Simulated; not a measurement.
# INa4P2, r2SCAN with spin-orbit coupling: a self-consistent calculation at fixed positions

Program: an electronic-structure code (development build), plane waves with its own PAW datasets. The cell is a known structure type with other elements put in, at an estimated volume. It was generated, and needn't be a real material.

## Input

Lengths are in Å, energies in eV and positions fractional. Keys for the starting density, mixing and convergence are left out.

```yaml
crystal:
  lattice:
    - [2.996585, 5.190236, 0.0]
    - [-2.996585, 5.190236, 0.0]
    - [-2.996585, 1.730075, 9.488924]
  atoms:
    - { symbol: I, position: [0.0, 0.0, 0.0] }
    - { symbol: Na, position: [0.3921, 0.2158, 0.1763] }
    - { symbol: Na, position: [0.6079, 0.7842, 0.8237] }
    - { symbol: P, position: [0.0884, 0.8232, 0.2652] }
    - { symbol: P, position: [0.9116, 0.1768, 0.7348] }
    - { symbol: Na, position: [0.208, 0.584, 0.624] }
    - { symbol: Na, position: [0.792, 0.416, 0.376] }
kpoints:
  mp_grid: { grid: [4, 4, 2], shift: [0.0, 0.5, 0.0] }
magnetization:
  noncollinear: true
  spin_orbit: true
scf:
  occupations: { method: fermi_dirac }
hamiltonian:
  pseudopotentials: { kind: paw_fr }
  xc: r2scan
basis:
  ecutwfc: 500
```

## Result

- Free energy: -14987.4282 eV per cell, -2141.0612 eV per atom (its zero depends on the PAW datasets)
- Energy extrapolated to zero smearing: -14987.3309 eV per cell
- Valence electrons: 63
- k-points at the start of the run: 12
- Spin: spinor wavefunctions, with every site's spin moment under 0.01 μB

Electrons near each atom are the smooth valence density's integral over a sphere (radii in Å: I 1.40, Na 1.40, P 1.39). The spheres may overlap, only waves up to 11 Å⁻¹ are summed, and the values aren't ionic charges.

| Atom | Electrons |
|---|---|
| I 1 | 15.16 |
| Na 2 | 8.08 |
| Na 3 | 8.08 |
| P 4 | 4.22 |
| P 5 | 4.22 |
| Na 6 | 8.10 |
| Na 7 | 8.10 |

Long-wave Fourier components of the smooth valence density, as its integral over the cell times exp(-iG·r), in electrons:

| h k l | d, Å | Re | Im |
|---|---|---|---|
| 0 0 1 | 9.489 | 10.4 | 0.00 |
| 0 1 1 | 5.106 | 12.3 | 0.00 |
| 1 1 0 | 5.106 | 12.3 | 0.00 |
| 1 0 0 | 5.106 | 12.3 | 0.00 |
| 0 1 0 | 4.876 | 6.89 | 0.00 |
| 1 1 1 | 4.876 | 6.90 | 0.00 |
| 1 0 -1 | 4.876 | 6.90 | 0.00 |
| 0 0 2 | 4.745 | -2.62 | 0.00 |
| 0 1 2 | 4.194 | 2.82 | 0.00 |
| 1 0 1 | 4.194 | 2.82 | 0.00 |
| 1 1 -1 | 4.194 | 2.82 | 0.00 |
| 0 1 -1 | 3.836 | 34.8 | 0.00 |
| 1 1 2 | 3.836 | 34.8 | 0.00 |
| 1 0 -2 | 3.836 | 34.8 | 0.00 |

A later search on this cell and these settings reached a state 4.0 meV per atom lower, so the state above isn't the ground state.
